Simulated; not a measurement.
# TiAu, r2SCAN: a self-consistent calculation at fixed positions

Program: an electronic-structure code (development build), plane waves with its own PAW datasets. The system is an isolated atom, molecule or cluster in a periodic box.

## Input

Lengths are in Å, energies in eV and positions fractional. Keys for the starting density, mixing and convergence are left out.

```yaml
crystal:
  lattice:
    - [9.682754, 0.0, 0.0]
    - [0.0, 9.318133, 0.0]
    - [0.0, 0.0, 10.786187]
  atoms:
    - { symbol: Ti, position: [0.398961443, 0.578921627, 0.655258512], spin: 2.0 }
    - { symbol: Au, position: [0.601038557, 0.421078373, 0.344741488], spin: 1.0 }
kpoints:
  mp_grid: { grid: [1, 1, 1], shift: [0.0, 0.0, 0.0] }
magnetization:
  spin_polarized: true
  initial_magnetization: 3
scf:
  occupations: { method: fermi_dirac, width: 0.0217 }
hamiltonian:
  pseudopotentials: { kind: paw }
  xc: r2scan
basis:
  ecutwfc: 500
```

## Result

The moments were held by a constraint that the input above leaves out: spin_locking {"lock_magnetization": "hard"}.

- Free energy: -15660.7374 eV per cell, -7830.3687 eV per atom (its zero depends on the PAW datasets)
- Energy extrapolated to zero smearing: -15660.7374 eV per cell
- Valence electrons: 31
- k-points at the start of the run: 1
- Spin: collinear
- Total spin moment of the cell: about 3.0 μB

Electrons near each atom are the smooth valence density's integral over a sphere (radii in Å: Ti 1.40, Au 1.40). The spheres may overlap, only waves up to 11 Å⁻¹ are summed, and the values aren't ionic charges. The spin moments are the program's own, from other spheres that don't overlap.

| Atom | Electrons | Spin moment, μB |
|---|---|---|
| Ti 1 | 10.45 | 2.96 |
| Au 2 | 17.66 | -0.34 |

Long-wave Fourier components of the smooth valence density, as its integral over the cell times exp(-iG·r), in electrons:

| h k l | d, Å | Re | Im |
|---|---|---|---|
| 0 0 1 | 10.786 | -16.7 | -6.17 |
| 1 0 0 | 9.683 | -23.6 | 4.38 |
| 0 1 0 | 9.318 | -25.7 | -3.50 |
| 1 0 1 | 7.205 | 26.5 | 2.36 |
| 1 0 -1 | 7.205 | -0.97 | -7.07 |
| 0 1 1 | 7.051 | 2.91 | 7.00 |
| 0 1 -1 | 7.051 | 24.8 | -3.25 |
| 1 1 0 | 6.714 | 27.4 | -0.96 |
| 1 -1 0 | 6.714 | 11.9 | -6.30 |
| 1 1 1 | 5.700 | -17.9 | -4.95 |
| 1 1 -1 | 5.700 | -11.8 | 5.99 |
| 1 -1 1 | 5.700 | -26.2 | 1.02 |
| 1 -1 -1 | 5.700 | 13.5 | 5.76 |
| 0 0 2 | 5.393 | -9.60 | 6.07 |
